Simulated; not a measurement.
# Si2As2Ta2, PBE: a self-consistent calculation at fixed positions

Program: an electronic-structure code (development build), plane waves with its own PAW datasets. The cell is strained, with displaced atoms. It was generated, and needn't be a real material.

## Input

Lengths are in Å, energies in eV and positions fractional. Keys for the starting density, mixing and convergence are left out.

```yaml
crystal:
  lattice:
    - [3.370417, 0.007621, -0.000258]
    - [0.007621, 3.365198, 0.003166]
    - [-0.000579, 0.007109, 7.589768]
  atoms:
    - { symbol: Si, position: [0.016429, 0.971499, 0.995495] }
    - { symbol: Si, position: [0.486941, 0.490242, 0.98534] }
    - { symbol: As, position: [0.56274, 0.956024, 0.590138] }
    - { symbol: As, position: [0.029575, 0.521316, 0.409631] }
    - { symbol: Ta, position: [0.489074, 0.967446, 0.270996] }
    - { symbol: Ta, position: [0.992067, 0.516371, 0.776092] }
kpoints:
  mp_grid: { grid: [5, 5, 3], shift: [0.0, 0.0, 0.5] }
magnetization:
  spin_polarized: false
scf:
  occupations: { method: methfessel_paxton, width: 0.0174 }
  lower_state_search: "off"
hamiltonian:
  pseudopotentials: { kind: paw }
  xc: pbe
basis:
  ecutwfc: 420
```

## Result

- Free energy: -30847.7419 eV per cell, -5141.2903 eV per atom (its zero depends on the PAW datasets)
- Energy extrapolated to zero smearing: -30847.7418 eV per cell
- Valence electrons: 64
- k-points at the start of the run: 38
- Spin: not polarised

Electrons near each atom are the smooth valence density's integral over a sphere (radii in Å: Si 1.40, As 1.40, Ta 1.40). The spheres may overlap, only waves up to 11 Å⁻¹ are summed, and the values aren't ionic charges.

| Atom | Electrons |
|---|---|
| Si 1 | 4.40 |
| Si 2 | 4.43 |
| As 3 | 14.55 |
| As 4 | 14.65 |
| Ta 5 | 11.64 |
| Ta 6 | 11.96 |

Long-wave Fourier components of the smooth valence density, as its integral over the cell times exp(-iG·r), in electrons:

| h k l | d, Å | Re | Im |
|---|---|---|---|
| 0 0 1 | 7.590 | -16.5 | 0.35 |
| 0 0 2 | 3.795 | -2.65 | 5.44 |
| 1 0 0 | 3.370 | 0.70 | 1.71 |
| 0 1 0 | 3.365 | -0.52 | 6.92 |
| 1 0 -1 | 3.080 | 5.50 | -4.79 |
| 1 0 1 | 3.080 | -2.38 | 1.11 |
| 0 1 1 | 3.079 | -1.90 | -6.09 |
| 0 1 -1 | 3.074 | -1.73 | -0.71 |
| 0 0 3 | 2.530 | 2.95 | 0.48 |
| 1 0 -2 | 2.520 | -4.31 | -14.9 |
| 0 1 2 | 2.520 | 0.53 | -16.1 |
| 1 0 2 | 2.520 | 4.90 | 16.3 |
| 0 1 -2 | 2.515 | -0.72 | 16.2 |
| 1 1 0 | 2.387 | -25.0 | 2.71 |

This state isn't known to be the ground state.
